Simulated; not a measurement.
# F2Fe2Se6, r2SCAN: a self-consistent calculation at fixed positions

Program: an electronic-structure code (development build), plane waves with its own PAW datasets. The cell is a known structure type with other elements put in, at an estimated volume. It was generated, and needn't be a real material.

## Input

Lengths are in Å, energies in eV and positions fractional. Keys for the starting density, mixing and convergence are left out.

```yaml
crystal:
  lattice:
    - [6.15865389, 0.0, 0.0]
    - [-3.07932694, 5.33355211, 0.0]
    - [-3.07932694, 1.77785104, 6.4879679]
  atoms:
    - { symbol: F, position: [0.5569, 0.4431, 0.6707] }
    - { symbol: Fe, position: [0.8313, 0.1687, 0.4939] }
    - { symbol: Fe, position: [0.1658, 0.8342, 0.4974] }
    - { symbol: Se, position: [0.5697, 0.0582, 0.7438] }
    - { symbol: Se, position: [0.9418, 0.7677, 0.7438] }
    - { symbol: Se, position: [0.2323, 0.4303, 0.7438] }
    - { symbol: F, position: [0.4437, 0.5563, 0.3311] }
    - { symbol: Se, position: [0.4115, 0.917, 0.24] }
    - { symbol: Se, position: [0.083, 0.2545, 0.24] }
    - { symbol: Se, position: [0.7455, 0.5885, 0.24] }
kpoints:
  mp_grid: { grid: [4, 4, 3], shift: [0.0, 0.0, 0.5] }
magnetization:
  spin_polarized: false
scf:
  occupations: { method: fermi_dirac, width: 0.0462 }
  lower_state_search: "off"
hamiltonian:
  pseudopotentials: { kind: paw }
  xc: r2scan
basis:
  ecutwfc: 500
```

## Result

- Free energy: -43452.0309 eV per cell, -4345.2031 eV per atom (its zero depends on the PAW datasets)
- Energy extrapolated to zero smearing: -43452.0009 eV per cell
- Valence electrons: 142
- k-points at the start of the run: 26
- Spin: not polarised

Electrons near each atom are the smooth valence density's integral over a sphere (radii in Å: F 0.96, Fe 1.40, Se 1.40). The spheres may overlap, only waves up to 11 Å⁻¹ are summed, and the values aren't ionic charges.

| Atom | Electrons |
|---|---|
| F 1 | 6.62 |
| Fe 2 | 15.33 |
| Fe 3 | 15.45 |
| Se 4 | 14.73 |
| Se 5 | 14.72 |
| Se 6 | 14.73 |
| F 7 | 6.66 |
| Se 8 | 14.75 |
| Se 9 | 14.75 |
| Se 10 | 14.75 |

Long-wave Fourier components of the smooth valence density, as its integral over the cell times exp(-iG·r), in electrons:

| h k l | d, Å | Re | Im |
|---|---|---|---|
| 0 0 1 | 6.488 | -34.7 | -0.69 |
| 0 1 0 | 5.144 | 3.81 | 3.10 |
| 1 0 0 | 5.144 | 3.81 | -3.10 |
| 1 -1 -1 | 5.144 | 3.81 | 3.10 |
| 0 1 1 | 4.677 | -6.98 | 1.57 |
| 1 -1 0 | 4.677 | -6.98 | 1.57 |
| 1 0 -1 | 4.677 | -6.98 | -1.57 |
| 1 0 1 | 3.595 | -8.23 | 1.37 |
| 1 -1 -2 | 3.595 | -8.23 | -1.37 |
| 0 1 -1 | 3.595 | -8.23 | -1.37 |
| 0 0 2 | 3.244 | -49.3 | -5.59 |
| 0 1 2 | 3.144 | 13.0 | -2.17 |
| 1 0 -2 | 3.144 | 13.0 | 2.17 |
| 1 -1 1 | 3.144 | 13.0 | -2.17 |

This state isn't known to be the ground state.
